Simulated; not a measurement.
# LiBaFe2O5, a composed functional: a self-consistent calculation at fixed positions

Program: an electronic-structure code (development build), plane waves with its own PAW datasets. The cell is a known structure type with other elements put in, at an estimated volume. It was generated, and needn't be a real material.

## Input

Lengths are in Å, energies in eV and positions fractional. Keys for the starting density, mixing and convergence are left out.

```yaml
crystal:
  lattice:
    - [3.726009, 0.0, 0.0]
    - [0.0, 3.707196, 0.0]
    - [0.0, 0.0, 7.166502]
  atoms:
    - { symbol: Li, position: [0.0, 0.0, 0.5] }
    - { symbol: Ba, position: [0.0, 0.0, 0.0] }
    - { symbol: Fe, position: [0.5, 0.5, 0.26399] }
    - { symbol: Fe, position: [0.5, 0.5, 0.73601] }
    - { symbol: O, position: [0.5, 0.5, 0.0] }
    - { symbol: O, position: [0.5, 0.0, 0.3137] }
    - { symbol: O, position: [0.5, 0.0, 0.6863] }
    - { symbol: O, position: [0.0, 0.5, 0.3127] }
    - { symbol: O, position: [0.0, 0.5, 0.6873] }
kpoints:
  mp_grid: { grid: [3, 3, 2], shift: [0, 0, 0] }
magnetization:
  spin_polarized: false
scf:
  occupations: { method: fermi_dirac }
hamiltonian:
  pseudopotentials: { kind: paw }
  xc: { preset: r2scan0, exx: 0.175 }
basis:
  ecutwfc: 500
```

## Result

The hybrid ran on the mesh above. Its free energy and density were then corrected to a 5×5×3 mesh, by adding the change that an r2SCAN run showed between the two meshes.

- Free energy: -17978.1164 eV per cell, -1997.5685 eV per atom (its zero depends on the PAW datasets)
- Valence electrons: 75
- k-points at the start of the run: 8
- Spin: not polarised

Electrons near each atom are the smooth valence density's integral over a sphere (radii in Å: Li 1.40, Ba 1.40, Fe 1.40, O 0.95). The spheres may overlap, only waves up to 11 Å⁻¹ are summed, and the values aren't ionic charges.

| Atom | Electrons |
|---|---|
| Li 1 | 2.87 |
| Ba 2 | 7.47 |
| Fe 3 | 16.69 |
| Fe 4 | 16.69 |
| O 5 | 5.84 |
| O 6 | 5.69 |
| O 7 | 5.69 |
| O 8 | 5.70 |
| O 9 | 5.70 |

Long-wave Fourier components of the smooth valence density, as its integral over the cell times exp(-iG·r), in electrons:

| h k l | d, Å | Re | Im |
|---|---|---|---|
| 0 0 1 | 7.167 | -0.28 | 0.00 |
| 1 0 0 | 3.726 | -23.0 | 0.00 |
| 0 1 0 | 3.707 | -23.0 | 0.00 |
| 0 0 2 | 3.583 | -26.4 | 0.00 |
| 1 0 1 | 3.306 | -0.72 | 0.00 |
| 1 0 -1 | 3.306 | -0.72 | 0.00 |
| 0 1 1 | 3.293 | -0.82 | 0.00 |
| 0 1 -1 | 3.293 | -0.82 | 0.00 |
| 1 1 0 | 2.628 | 12.7 | 0.00 |
| 1 -1 0 | 2.628 | 12.7 | 0.00 |
| 1 0 2 | 2.583 | 20.3 | 0.00 |
| 1 0 -2 | 2.583 | 20.3 | 0.00 |
| 0 1 2 | 2.576 | 20.4 | 0.00 |
| 0 1 -2 | 2.576 | 20.4 | 0.00 |

This state isn't known to be the ground state.
